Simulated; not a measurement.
# H8Ga8Ba4, r2SCAN: a self-consistent calculation at fixed positions

Program: an electronic-structure code (development build), plane waves with its own PAW datasets. The cell is a crystal's, with a point defect. It was generated, and needn't be a real material.

## Input

Lengths are in Å, energies in eV and positions fractional. Keys for the starting density, mixing and convergence are left out.

```yaml
crystal:
  lattice:
    - [6.361334, 3.644061, -0.034594]
    - [-4.617012, 7.939586, -0.091313]
    - [0.005984, -0.053578, 4.774826]
  atoms:
    - { symbol: H, position: [0.168808, 0.252244, 0.125759] }
    - { symbol: H, position: [0.163659, 0.753301, 0.127765] }
    - { symbol: H, position: [0.666804, 0.003049, 0.117823] }
    - { symbol: Ga, position: [0.671747, 0.497588, 0.122696] }
    - { symbol: H, position: [0.332041, 0.499851, 0.873819] }
    - { symbol: H, position: [0.337468, 0.003654, 0.877117] }
    - { symbol: H, position: [0.830398, 0.253046, 0.875987] }
    - { symbol: H, position: [0.8339, 0.753637, 0.881559] }
    - { symbol: Ba, position: [0.008795, 0.002366, 0.012133] }
    - { symbol: Ba, position: [0.000833, 0.49676, 0.998286] }
    - { symbol: Ba, position: [0.498414, 0.749416, 0.003359] }
    - { symbol: Ba, position: [0.49871, 0.2469, 0.997683] }
    - { symbol: H, position: [0.171353, 0.250481, 0.47117] }
    - { symbol: Ga, position: [0.165041, 0.748117, 0.473617] }
    - { symbol: Ga, position: [0.665457, 0.00063, 0.463124] }
    - { symbol: Ga, position: [0.670916, 0.498903, 0.470418] }
    - { symbol: Ga, position: [0.335072, 0.499292, 0.531405] }
    - { symbol: Ga, position: [0.331315, 0.001325, 0.528433] }
    - { symbol: Ga, position: [0.831924, 0.247204, 0.528426] }
    - { symbol: Ga, position: [0.831293, 0.750101, 0.531867] }
kpoints:
  mp_grid: { grid: [3, 2, 4], shift: [0.0, 0.0, 0.0] }
magnetization:
  spin_polarized: false
scf:
  occupations: { method: fermi_dirac, width: 0.0418 }
  lower_state_search: "off"
hamiltonian:
  pseudopotentials: { kind: paw }
  xc: r2scan
total_charge: -1
basis:
  ecutwfc: 500
```

## Result

- Free energy: -54294.0589 eV per cell, -2714.7029 eV per atom (its zero depends on the PAW datasets)
- Energy extrapolated to zero smearing: -54294.0420 eV per cell
- Valence electrons: 153
- k-points at the start of the run: 14
- Spin: not polarised

Electrons near each atom are the smooth valence density's integral over a sphere (radii in Å: H 0.66, Ga 1.40, Ba 1.40). The spheres may overlap, only waves up to 11 Å⁻¹ are summed, and the values aren't ionic charges.

| Atom | Electrons |
|---|---|
| H 1 | 0.63 |
| H 2 | 0.70 |
| H 3 | 0.70 |
| Ga 4 | 14.06 |
| H 5 | 0.70 |
| H 6 | 0.70 |
| H 7 | 0.70 |
| H 8 | 0.69 |
| Ba 9 | 7.42 |
| Ba 10 | 7.56 |
| Ba 11 | 7.51 |
| Ba 12 | 7.51 |
| H 13 | 0.46 |
| Ga 14 | 12.34 |
| Ga 15 | 12.34 |
| Ga 16 | 13.93 |
| Ga 17 | 12.24 |
| Ga 18 | 12.24 |
| Ga 19 | 12.19 |
| Ga 20 | 12.31 |

Long-wave Fourier components of the smooth valence density, as its integral over the cell times exp(-iG·r), in electrons:

| h k l | d, Å | Re | Im |
|---|---|---|---|
| 0 1 0 | 9.183 | -11.2 | 10.5 |
| 1 0 0 | 7.331 | -10.7 | 19.0 |
| 1 -1 0 | 5.748 | -4.44 | -15.2 |
| 1 1 0 | 5.711 | 13.9 | -4.44 |
| 0 0 1 | 4.774 | -39.7 | -5.92 |
| 0 2 0 | 4.591 | 20.0 | -0.45 |
| 0 1 -1 | 4.271 | -8.43 | -15.6 |
| 0 1 1 | 4.201 | -5.54 | -4.08 |
| 1 0 -1 | 4.018 | -6.59 | -6.45 |
| 1 0 1 | 3.983 | 9.24 | 1.34 |
| 1 -2 0 | 3.903 | -23.5 | 0.07 |
| 1 2 0 | 3.880 | -24.2 | 0.01 |
| 1 1 -1 | 3.699 | 0.13 | -6.24 |
| 1 -1 1 | 3.682 | 4.86 | -2.58 |

This state isn't known to be the ground state.
